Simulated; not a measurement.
# C4Se8, r2SCAN: a self-consistent calculation at fixed positions

Program: an electronic-structure code (development build), plane waves with its own PAW datasets. The cell is a known structure type with other elements put in, at an estimated volume. It was generated, and needn't be a real material.

## Input

Lengths are in Å, energies in eV and positions fractional. Keys for the starting density, mixing and convergence are left out.

```yaml
crystal:
  lattice:
    - [5.721282, 0.0, 0.0]
    - [0.0, 5.721282, 0.0]
    - [0.0, 0.0, 5.721282]
  atoms:
    - { symbol: C, position: [0.0, 0.0, 0.0] }
    - { symbol: C, position: [0.5, 0.0, 0.5] }
    - { symbol: C, position: [0.5, 0.5, 0.0] }
    - { symbol: C, position: [0.0, 0.5, 0.5] }
    - { symbol: Se, position: [0.38616, 0.38616, 0.38616] }
    - { symbol: Se, position: [0.11384, 0.61384, 0.88616] }
    - { symbol: Se, position: [0.88616, 0.11384, 0.61384] }
    - { symbol: Se, position: [0.61384, 0.88616, 0.11384] }
    - { symbol: Se, position: [0.61384, 0.61384, 0.61384] }
    - { symbol: Se, position: [0.88616, 0.38616, 0.11384] }
    - { symbol: Se, position: [0.11384, 0.88616, 0.38616] }
    - { symbol: Se, position: [0.38616, 0.11384, 0.88616] }
kpoints:
  mp_grid: { grid: [3, 3, 3], shift: [0.0, 0.0, 0.0] }
magnetization:
  spin_polarized: false
scf:
  occupations: { method: fermi_dirac, width: 0.0705 }
  lower_state_search: "off"
hamiltonian:
  pseudopotentials: { kind: paw }
  xc: r2scan
basis:
  ecutwfc: 500
```

## Result

- Free energy: -44810.8618 eV per cell, -3734.2385 eV per atom (its zero depends on the PAW datasets)
- Energy extrapolated to zero smearing: -44810.8338 eV per cell
- Valence electrons: 144
- k-points at the start of the run: 4
- Spin: not polarised

Electrons near each atom are the smooth valence density's integral over a sphere (radii in Å: C 1.06, Se 1.40). The spheres may overlap, only waves up to 11 Å⁻¹ are summed, and the values aren't ionic charges.

| Atom | Electrons |
|---|---|
| C 1 | 3.28 |
| C 2 | 3.28 |
| C 3 | 3.28 |
| C 4 | 3.28 |
| Se 5 | 15.10 |
| Se 6 | 15.10 |
| Se 7 | 15.10 |
| Se 8 | 15.10 |
| Se 9 | 15.10 |
| Se 10 | 15.10 |
| Se 11 | 15.10 |
| Se 12 | 15.10 |

Long-wave Fourier components of the smooth valence density, as its integral over the cell times exp(-iG·r), in electrons:

| h k l | d, Å | Re | Im |
|---|---|---|---|
| 1 1 1 | 3.303 | -29.5 | 0.00 |
| 1 1 -1 | 3.303 | -29.5 | 0.00 |
| 1 -1 1 | 3.303 | -29.5 | 0.00 |
| 1 -1 -1 | 3.303 | -29.5 | 0.00 |
| 0 0 2 | 2.861 | 20.2 | 0.00 |
| 0 2 0 | 2.861 | 20.2 | 0.00 |
| 2 0 0 | 2.861 | 20.2 | 0.00 |
| 0 2 1 | 2.559 | 50.3 | 0.00 |
| 0 2 -1 | 2.559 | -50.3 | 0.00 |
| 1 0 2 | 2.559 | 50.3 | 0.00 |
| 1 0 -2 | 2.559 | -50.3 | 0.00 |
| 2 1 0 | 2.559 | 50.3 | 0.00 |
| 2 -1 0 | 2.559 | -50.3 | 0.00 |
| 1 1 2 | 2.336 | -35.4 | 0.00 |

This state isn't known to be the ground state.
